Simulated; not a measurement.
# Nd2Pd2K2O5, a composed functional: a self-consistent calculation at fixed positions

Program: an electronic-structure code (development build), plane waves with its own PAW datasets. The cell is a crystal's, with a point defect. It was generated, and needn't be a real material.

## Input

Lengths are in Å, energies in eV and positions fractional. Keys for the starting density, mixing and convergence are left out.

```yaml
crystal:
  lattice:
    - [-0.062541, 4.101609, 0.082033]
    - [6.711059, -2.155493, -0.180841]
    - [2.077095, -0.178287, -7.386819]
  atoms:
    - { symbol: Nd, position: [0.63769, 0.320261, 0.909984] }
    - { symbol: Nd, position: [0.368822, 0.71656, 0.073133] }
    - { symbol: Pd, position: [0.979168, 0.021562, 0.217597] }
    - { symbol: Pd, position: [0.006751, 0.97753, 0.774699] }
    - { symbol: K, position: [0.364833, 0.700032, 0.579427] }
    - { symbol: K, position: [0.700222, 0.294453, 0.439596] }
    - { symbol: O, position: [0.907372, 0.681065, 0.848688] }
    - { symbol: O, position: [0.131799, 0.323838, 0.136827] }
    - { symbol: O, position: [0.488951, 0.979558, 0.783363] }
    - { symbol: O, position: [0.481387, 0.974975, 0.187902] }
    - { symbol: O, position: [0.861476, 0.713647, 0.240781] }
kpoints:
  mp_grid: { grid: [5, 3, 3], shift: [0.0, 0.5, 0.5] }
magnetization:
  spin_polarized: false
scf:
  occupations: { method: fermi_dirac }
  lower_state_search: standard
hamiltonian:
  pseudopotentials: { kind: paw }
  xc: { exchange: r2scan, correlation: pbe }
basis:
  ecutwfc: 500
```

## Result

- Free energy: -34587.5384 eV per cell, -3144.3217 eV per atom (its zero depends on the PAW datasets)
- Energy extrapolated to zero smearing: -34587.1674 eV per cell
- Valence electrons: 112
- k-points at the start of the run: 23
- Spin: not polarised

Electrons near each atom are the smooth valence density's integral over a sphere (radii in Å: Nd 1.40, Pd 1.40, K 1.40, O 0.95). The spheres may overlap, only waves up to 11 Å⁻¹ are summed, and the values aren't ionic charges.

| Atom | Electrons |
|---|---|
| Nd 1 | 11.44 |
| Nd 2 | 11.57 |
| Pd 3 | 17.66 |
| Pd 4 | 17.62 |
| K 5 | 7.86 |
| K 6 | 7.86 |
| O 7 | 5.73 |
| O 8 | 5.68 |
| O 9 | 5.70 |
| O 10 | 5.73 |
| O 11 | 5.68 |

Long-wave Fourier components of the smooth valence density, as its integral over the cell times exp(-iG·r), in electrons:

| h k l | d, Å | Re | Im |
|---|---|---|---|
| 0 0 1 | 7.338 | 23.4 | -3.01 |
| 0 1 0 | 6.392 | 25.5 | 8.14 |
| 0 1 1 | 5.709 | 1.04 | 2.12 |
| 0 1 -1 | 4.248 | 6.24 | 1.59 |
| 1 -1 0 | 3.923 | 5.58 | -1.71 |
| 1 0 0 | 3.881 | 11.1 | 4.65 |
| 0 1 2 | 3.675 | -22.7 | -10.0 |
| 0 0 2 | 3.669 | -24.6 | -3.40 |
| 1 -1 -1 | 3.658 | -8.86 | 1.64 |
| 1 0 1 | 3.505 | 1.73 | -5.86 |
| 1 0 -1 | 3.361 | 3.08 | 1.81 |
| 0 2 1 | 3.301 | -2.92 | 7.50 |
| 1 -1 1 | 3.291 | 15.0 | -4.01 |
| 0 2 0 | 3.196 | 2.38 | 2.95 |

This state isn't known to be the ground state.
